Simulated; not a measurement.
# TiRb2Cl6, a composed functional: a self-consistent calculation at fixed positions

Program: an electronic-structure code (development build), plane waves with its own PAW datasets. The cell matches entry 1010193 of the Crystallography Open Database, at 0.977 times its volume per atom.

## Input

Lengths are in Å, energies in eV and positions fractional. Keys for the starting density, mixing and convergence are left out.

```yaml
crystal:
  lattice:
    - [0.0, 4.92190648, 4.92190648]
    - [4.92190648, 0.0, 4.92190648]
    - [4.92190648, 4.92190648, 0.0]
  atoms:
    - { symbol: Ti, position: [0.0, 0.0, 0.0] }
    - { symbol: Rb, position: [0.25, 0.25, 0.25] }
    - { symbol: Rb, position: [0.75, 0.75, 0.75] }
    - { symbol: Cl, position: [0.765, 0.235, 0.235] }
    - { symbol: Cl, position: [0.235, 0.765, 0.235] }
    - { symbol: Cl, position: [0.235, 0.765, 0.765] }
    - { symbol: Cl, position: [0.765, 0.235, 0.765] }
    - { symbol: Cl, position: [0.235, 0.235, 0.765] }
    - { symbol: Cl, position: [0.765, 0.765, 0.235] }
kpoints:
  mp_grid: { grid: [3, 3, 3], shift: [0.0, 0.0, 0.0] }
magnetization:
  spin_polarized: false
scf:
  occupations: { method: fermi_dirac }
  lower_state_search: "off"
hamiltonian:
  pseudopotentials: { kind: paw }
  xc: { exchange: slater, correlation: pbe }
basis:
  ecutwfc: 420
```

## Result

- Free energy: -14856.1992 eV per cell, -1650.6888 eV per atom (its zero depends on the PAW datasets)
- Energy extrapolated to zero smearing: -14856.1991 eV per cell
- Valence electrons: 72
- k-points at the start of the run: 4
- Spin: not polarised

Electrons near each atom are the smooth valence density's integral over a sphere (radii in Å: Ti 1.40, Rb 1.40, Cl 1.28). The spheres may overlap, only waves up to 11 Å⁻¹ are summed, and the values aren't ionic charges.

| Atom | Electrons |
|---|---|
| Ti 1 | 11.28 |
| Rb 2 | 7.42 |
| Rb 3 | 7.42 |
| Cl 4 | 6.17 |
| Cl 5 | 6.17 |
| Cl 6 | 6.17 |
| Cl 7 | 6.17 |
| Cl 8 | 6.17 |
| Cl 9 | 6.17 |

Long-wave Fourier components of the smooth valence density, as its integral over the cell times exp(-iG·r), in electrons:

| h k l | d, Å | Re | Im |
|---|---|---|---|
| 0 0 1 | 5.683 | 13.3 | 0.00 |
| 0 1 0 | 5.683 | 13.3 | 0.00 |
| 1 0 0 | 5.683 | 13.3 | 0.00 |
| 1 1 1 | 5.683 | 13.3 | 0.00 |
| 0 1 1 | 4.922 | 7.73 | 0.00 |
| 1 0 1 | 4.922 | 7.73 | 0.00 |
| 1 1 0 | 4.922 | 7.73 | 0.00 |
| 0 1 -1 | 3.480 | 9.67 | 0.00 |
| 1 0 -1 | 3.480 | 9.67 | 0.00 |
| 1 1 2 | 3.480 | 9.67 | 0.00 |
| 1 2 1 | 3.480 | 9.67 | 0.00 |
| 1 -1 0 | 3.480 | 9.67 | 0.00 |
| 2 1 1 | 3.480 | 9.67 | 0.00 |
| 0 1 2 | 2.968 | 6.40 | 0.00 |

This state isn't known to be the ground state.
